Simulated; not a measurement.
# Ni2Ag2O4, PBE +U: a self-consistent calculation at fixed positions

Program: an electronic-structure code (development build), plane waves with its own PAW datasets. The cell matches entry 1509486 of the Crystallography Open Database, at 1.022 times its volume per atom.

## Input

Lengths are in Å, energies in eV and positions fractional. Keys for the starting density, mixing and convergence are left out.

```yaml
crystal:
  lattice:
    - [0.0, 1.70944148, 12.3376091]
    - [-1.48041316, -0.85471067, 12.3376091]
    - [1.48041316, -0.85471067, 12.3376091]
  atoms:
    - { symbol: Ni, position: [0.25, 0.25, 0.25] }
    - { symbol: Ni, position: [0.75, 0.75, 0.75] }
    - { symbol: Ag, position: [0.0, 0.0, 0.0] }
    - { symbol: Ag, position: [0.5, 0.5, 0.5] }
    - { symbol: O, position: [0.05775, 0.05775, 0.05775] }
    - { symbol: O, position: [0.55775, 0.55775, 0.55775] }
    - { symbol: O, position: [0.44225, 0.44225, 0.44225] }
    - { symbol: O, position: [0.94225, 0.94225, 0.94225] }
kpoints:
  mp_grid: { grid: [7, 7, 7], shift: [0.0, 0.0, 0.0] }
magnetization:
  spin_polarized: true
scf:
  occupations: { method: fermi_dirac }
hamiltonian:
  pseudopotentials: { kind: paw }
  xc: pbe
  hubbard:
    projectors: all-electron-ortho-atomic
    sites: [{ species: Ni, l: d, u_eff: 1.36 }]
basis:
  ecutwfc: 420
```

## Result

- Free energy: -29123.8391 eV per cell, -3640.4799 eV per atom (its zero depends on the PAW datasets)
- Energy extrapolated to zero smearing: -29123.7823 eV per cell
- Valence electrons: 98
- k-points at the start of the run: 44
- Spin: collinear
- Total spin moment of the cell: about 2.0 μB

Electrons near each atom are the smooth valence density's integral over a sphere (radii in Å: Ni 1.38, Ag 1.40, O 0.95). The spheres may overlap, only waves up to 11 Å⁻¹ are summed, and the values aren't ionic charges. The spin moments are the program's own, from other spheres that don't overlap.

| Atom | Electrons | Spin moment, μB |
|---|---|---|
| Ni 1 | 18.39 | 0.87 |
| Ni 2 | 18.39 | 0.87 |
| Ag 3 | 18.03 | -0.01 |
| Ag 4 | 18.03 | -0.01 |
| O 5 | 5.63 | 0.03 |
| O 6 | 5.63 | 0.03 |
| O 7 | 5.63 | 0.03 |
| O 8 | 5.63 | 0.03 |

Long-wave Fourier components of the smooth valence density, as its integral over the cell times exp(-iG·r), in electrons:

| h k l | d, Å | Re | Im |
|---|---|---|---|
| 2 2 2 | 6.169 | -11.9 | 0.00 |
| 4 4 4 | 3.084 | 46.7 | 0.00 |
| 0 1 1 | 2.540 | 8.90 | 0.00 |
| 1 0 1 | 2.540 | 8.90 | 0.00 |
| 1 1 0 | 2.540 | 8.90 | 0.00 |
| 2 1 1 | 2.471 | 47.5 | 0.00 |
| 1 1 2 | 2.471 | 47.5 | 0.00 |
| 1 2 1 | 2.471 | 47.5 | 0.00 |
| 2 3 3 | 2.243 | 28.8 | 0.00 |
| 3 2 3 | 2.243 | 28.8 | 0.00 |
| 3 3 2 | 2.243 | 28.8 | 0.00 |
| 4 3 3 | 2.108 | -15.1 | 0.00 |
| 3 3 4 | 2.108 | -15.1 | 0.00 |
| 3 4 3 | 2.108 | -15.1 | 0.00 |

This state isn't known to be the ground state.
